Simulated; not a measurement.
# NH3, PBE: a self-consistent calculation at fixed positions

Program: an electronic-structure code (development build), plane waves with its own PAW datasets. The system is an isolated atom, molecule or cluster in a periodic box.

## Input

Lengths are in Å, energies in eV and positions fractional. Keys for the starting density, mixing and convergence are left out.

```yaml
crystal:
  lattice:
    - [12.972849, 0.0, 0.0]
    - [0.0, 12.309209, 0.0]
    - [0.0, 0.0, 13.155816]
  atoms:
    - { symbol: "N", position: [0.500429762, 0.530846319, 0.495243639] }
    - { symbol: H, position: [0.445153608, 0.469153681, 0.477892342] }
    - { symbol: H, position: [0.554846392, 0.511044401, 0.438962539] }
    - { symbol: H, position: [0.532316814, 0.511783246, 0.561037461] }
kpoints:
  mp_grid: { grid: [1, 1, 1], shift: [0.0, 0.0, 0.0] }
magnetization:
  spin_polarized: false
scf:
  occupations: { method: fermi_dirac }
  lower_state_search: "off"
hamiltonian:
  pseudopotentials: { kind: paw }
  xc: pbe
basis:
  ecutwfc: 420
```

## Result

- Free energy: -432.5224 eV per cell, -108.1306 eV per atom (its zero depends on the PAW datasets)
- Energy extrapolated to zero smearing: -432.5224 eV per cell
- Valence electrons: 8
- k-points at the start of the run: 1
- Spin: not polarised

Electrons near each atom are the smooth valence density's integral over a sphere (radii in Å: N 1.02, H 0.66). The spheres may overlap, only waves up to 11 Å⁻¹ are summed, and the values aren't ionic charges.

| Atom | Electrons |
|---|---|
| N 1 | 5.38 |
| H 2 | 0.88 |
| H 3 | 0.91 |
| H 4 | 1.02 |

Long-wave Fourier components of the smooth valence density, as its integral over the cell times exp(-iG·r), in electrons:

| h k l | d, Å | Re | Im |
|---|---|---|---|
| 0 0 1 | 13.156 | -7.70 | -0.28 |
| 1 0 0 | 12.973 | -7.70 | 0.16 |
| 0 1 0 | 12.309 | -7.63 | 1.03 |
| 1 0 1 | 9.237 | 7.42 | 0.13 |
| 1 0 -1 | 9.237 | 7.41 | -0.39 |
| 0 1 1 | 8.988 | 7.36 | -0.73 |
| 0 1 -1 | 8.988 | 7.32 | -1.27 |
| 1 1 0 | 8.929 | 7.29 | -1.17 |
| 1 -1 0 | 8.929 | 7.40 | 0.85 |
| 1 1 1 | 7.388 | -7.04 | 0.88 |
| 1 1 -1 | 7.388 | -6.99 | 1.35 |
| 1 -1 1 | 7.388 | -7.11 | -1.10 |
| 1 -1 -1 | 7.388 | -7.13 | -0.59 |
| 0 0 2 | 6.578 | 6.86 | 0.52 |

This state isn't known to be the ground state.
